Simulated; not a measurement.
# Cl12Mo4, PBE: a self-consistent calculation at fixed positions

Program: an electronic-structure code (development build), plane waves with its own PAW datasets. The cell is strained, with displaced atoms. It was generated, and needn't be a real material.

## Input

Lengths are in Å, energies in eV and positions fractional. Keys for the starting density, mixing and convergence are left out.

```yaml
crystal:
  lattice:
    - [3.267645, 5.226898, 0.046094]
    - [3.045486, -5.088473, 0.010687]
    - [0.103987, -0.038244, -11.919683]
  atoms:
    - { symbol: Cl, position: [0.970439, 0.636284, 0.616209] }
    - { symbol: Cl, position: [0.350591, 0.019021, 0.888799] }
    - { symbol: Cl, position: [0.019314, 0.342567, 0.388585] }
    - { symbol: Cl, position: [0.641367, 0.972876, 0.111569] }
    - { symbol: Mo, position: [0.019521, 0.973451, 0.752161] }
    - { symbol: Mo, position: [0.978561, 0.016925, 0.252028] }
    - { symbol: Cl, position: [0.689486, 0.014158, 0.635227] }
    - { symbol: Cl, position: [0.986256, 0.316946, 0.865545] }
    - { symbol: Cl, position: [0.314187, 0.983124, 0.360778] }
    - { symbol: Cl, position: [0.011728, 0.67918, 0.13932] }
    - { symbol: Mo, position: [0.296674, 0.690155, 0.749899] }
    - { symbol: Mo, position: [0.693807, 0.306851, 0.253101] }
    - { symbol: Cl, position: [0.346936, 0.348544, 0.635877] }
    - { symbol: Cl, position: [0.643037, 0.650921, 0.86602] }
    - { symbol: Cl, position: [0.650652, 0.640516, 0.362332] }
    - { symbol: Cl, position: [0.349941, 0.347872, 0.136317] }
kpoints:
  mp_grid: { grid: [4, 4, 2], shift: [0.5, 0.5, 0.0] }
magnetization:
  spin_polarized: false
scf:
  occupations: { method: fermi_dirac }
  lower_state_search: "off"
hamiltonian:
  pseudopotentials: { kind: paw }
  xc: pbe
basis:
  ecutwfc: 420
```

## Result

- Free energy: -32789.1075 eV per cell, -2049.3192 eV per atom (its zero depends on the PAW datasets)
- Energy extrapolated to zero smearing: -32788.9044 eV per cell
- Valence electrons: 140
- k-points at the start of the run: 16
- Spin: not polarised

Electrons near each atom are the smooth valence density's integral over a sphere (radii in Å: Cl 1.28, Mo 1.40). The spheres may overlap, only waves up to 11 Å⁻¹ are summed, and the values aren't ionic charges.

| Atom | Electrons |
|---|---|
| Cl 1 | 6.20 |
| Cl 2 | 6.18 |
| Cl 3 | 6.20 |
| Cl 4 | 6.16 |
| Mo 5 | 12.29 |
| Mo 6 | 12.30 |
| Cl 7 | 6.17 |
| Cl 8 | 6.19 |
| Cl 9 | 6.19 |
| Cl 10 | 6.20 |
| Mo 11 | 12.29 |
| Mo 12 | 12.29 |
| Cl 13 | 6.17 |
| Cl 14 | 6.16 |
| Cl 15 | 6.20 |
| Cl 16 | 6.16 |

Long-wave Fourier components of the smooth valence density, as the integral over the cell of the density times exp(-iG·r), in electrons:

| h k l | d, Å | Re | Im |
|---|---|---|---|
| 0 0 1 | 11.920 | 0.01 | -0.21 |
| 0 0 2 | 5.960 | -49.7 | 0.98 |
| 1 0 0 | 5.488 | 13.0 | 0.04 |
| 0 1 0 | 5.280 | 11.5 | 0.20 |
| 1 -1 0 | 5.154 | 5.06 | -0.63 |
| 1 0 -1 | 4.992 | -23.2 | -1.49 |
| 1 0 1 | 4.979 | 16.2 | 0.19 |
| 0 1 1 | 4.833 | -16.2 | 0.46 |
| 0 1 -1 | 4.822 | 22.6 | 1.26 |
| 1 -1 -1 | 4.742 | 10.2 | 0.60 |
| 1 -1 1 | 4.720 | -10.4 | -0.37 |
| 1 0 -2 | 4.044 | -13.2 | -0.01 |
| 1 0 2 | 4.030 | -10.8 | 0.63 |
| 0 0 3 | 3.973 | 1.09 | 0.74 |

This state isn't known to be the ground state.
